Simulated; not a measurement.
# SnBRh, r2SCANh: a self-consistent calculation at fixed positions

Program: an electronic-structure code (development build), plane waves with its own PAW datasets. The cell is a known structure type with other elements put in, then strained and with its atoms displaced. It was generated, and needn't be a real material.

## Input

Lengths are in Å, energies in eV and positions fractional. Keys for the starting density, mixing and convergence are left out.

```yaml
crystal:
  lattice:
    - [-0.037633, 2.794072, 2.788047]
    - [2.764285, -0.031619, 2.782033]
    - [2.783721, 2.807494, -0.051055]
  atoms:
    - { symbol: Sn, position: [0.245625, 0.324011, 0.183596] }
    - { symbol: B, position: [0.013043, 0.980714, 0.963559] }
    - { symbol: Rh, position: [0.467523, 0.557223, 0.458715], spin: 1.0 }
kpoints:
  mp_grid: { grid: [6, 6, 6], shift: [0, 0, 0] }
magnetization:
  spin_polarized: true
scf:
  occupations: { method: fermi_dirac }
hamiltonian:
  pseudopotentials: { kind: paw }
  xc: r2scanh
basis:
  ecutwfc: 500
```

## Result

- Free energy: -12606.0510 eV per cell, -4202.0170 eV per atom (its zero depends on the PAW datasets)
- Energy extrapolated to zero smearing: -12606.0320 eV per cell
- Valence electrons: 34
- k-points at the start of the run: 112
- Spin: collinear, with every site's spin moment under 0.01 μB

Electrons near each atom are the smooth valence density's integral over a sphere (radii in Å: Sn 1.40, B 1.15, Rh 1.40). The spheres may overlap, only waves up to 11 Å⁻¹ are summed, and the values aren't ionic charges.

| Atom | Electrons |
|---|---|
| Sn 1 | 12.98 |
| B 2 | 2.54 |
| Rh 3 | 16.76 |

Long-wave Fourier components of the smooth valence density, as its integral over the cell times exp(-iG·r), in electrons:

| h k l | d, Å | Re | Im |
|---|---|---|---|
| 0 0 1 | 3.273 | -6.16 | -10.6 |
| 1 0 0 | 3.252 | -9.53 | -11.2 |
| 0 1 0 | 3.243 | -13.2 | -3.51 |
| 1 1 1 | 3.194 | -9.71 | 7.76 |
| 1 0 1 | 2.816 | 3.33 | 1.43 |
| 1 1 0 | 2.810 | 4.28 | 1.77 |
| 0 1 1 | 2.792 | 3.52 | -0.25 |
| 0 1 -1 | 2.005 | 9.18 | -7.97 |
| 1 0 -1 | 2.001 | 12.0 | -2.49 |
| 1 -1 0 | 1.990 | 10.5 | 5.92 |
| 1 1 2 | 1.976 | 11.3 | 4.52 |
| 2 1 1 | 1.973 | 11.8 | 2.11 |
| 1 2 1 | 1.961 | 11.1 | -3.87 |
| 1 1 -1 | 1.710 | -7.64 | -0.63 |

This state isn't known to be the ground state.
